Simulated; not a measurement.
# Rh2O2Te, LDA with spin-orbit coupling: a self-consistent calculation at fixed positions

Program: an electronic-structure code (development build), plane waves with its own PAW datasets. The cell is a crystal's, with a point defect. It was generated, and needn't be a real material.

## Input

Lengths are in Å, energies in eV and positions fractional. Keys for the starting density, mixing and convergence are left out.

```yaml
crystal:
  lattice:
    - [-0.004031, 3.585382, 0.006878]
    - [3.623161, -0.004031, 0.001373]
    - [1.807385, 1.779753, -5.706511]
  atoms:
    - { symbol: Rh, position: [0.005244, 0.945842, 0.038241], spin: 1, spin_axis: [0.28942, 0.28499, -0.91379] }
    - { symbol: O, position: [0.287948, 0.756925, 0.474195] }
    - { symbol: O, position: [0.724441, 0.206767, 0.496712] }
    - { symbol: Te, position: [0.301858, 0.32047, 0.341998] }
    - { symbol: Rh, position: [0.666726, 0.640714, 0.652937], spin: 1, spin_axis: [0.28942, 0.28499, -0.91379] }
kpoints:
  mp_grid: { grid: [5, 5, 3], shift: [0.0, 0.0, 0.0] }
magnetization:
  noncollinear: true
  spin_orbit: true
scf:
  occupations: { method: fermi_dirac, width: 0.0181 }
hamiltonian:
  pseudopotentials: { kind: paw_fr }
  xc: lda
basis:
  ecutwfc: 420
```

## Result

- Free energy: -20492.2295 eV per cell, -4098.4459 eV per atom (its zero depends on the PAW datasets)
- Energy extrapolated to zero smearing: -20492.2274 eV per cell
- Valence electrons: 62
- k-points at the start of the run: 75
- Spin: spinor wavefunctions, with every site's spin moment under 0.01 μB

Electrons near each atom are the smooth valence density's integral over a sphere (radii in Å: Rh 1.40, O 0.95, Te 1.40). The spheres may overlap, only waves up to 11 Å⁻¹ are summed, and the values aren't ionic charges.

| Atom | Electrons |
|---|---|
| Rh 1 | 15.87 |
| O 2 | 5.85 |
| O 3 | 5.83 |
| Te 4 | 14.67 |
| Rh 5 | 16.46 |

Long-wave Fourier components of the smooth valence density, as its integral over the cell times exp(-iG·r), in electrons:

| h k l | d, Å | Re | Im |
|---|---|---|---|
| 0 0 1 | 5.711 | -12.1 | -3.61 |
| 0 1 0 | 3.454 | 0.72 | 4.03 |
| 0 1 1 | 3.453 | 2.42 | -1.61 |
| 1 0 0 | 3.425 | 0.80 | 0.15 |
| 1 0 1 | 3.417 | 1.25 | -5.79 |
| 0 0 2 | 2.855 | 10.2 | -4.71 |
| 0 1 -1 | 2.626 | 23.6 | 6.88 |
| 0 1 2 | 2.624 | 26.5 | 1.65 |
| 1 0 -1 | 2.615 | 28.5 | 2.85 |
| 1 0 2 | 2.605 | 25.0 | -2.26 |
| 1 -1 0 | 2.551 | 17.9 | -2.74 |
| 1 1 1 | 2.546 | 18.5 | 3.42 |
| 1 -1 -1 | 2.331 | 4.72 | -3.14 |
| 1 1 0 | 2.328 | 6.44 | 0.35 |

This state isn't known to be the ground state.
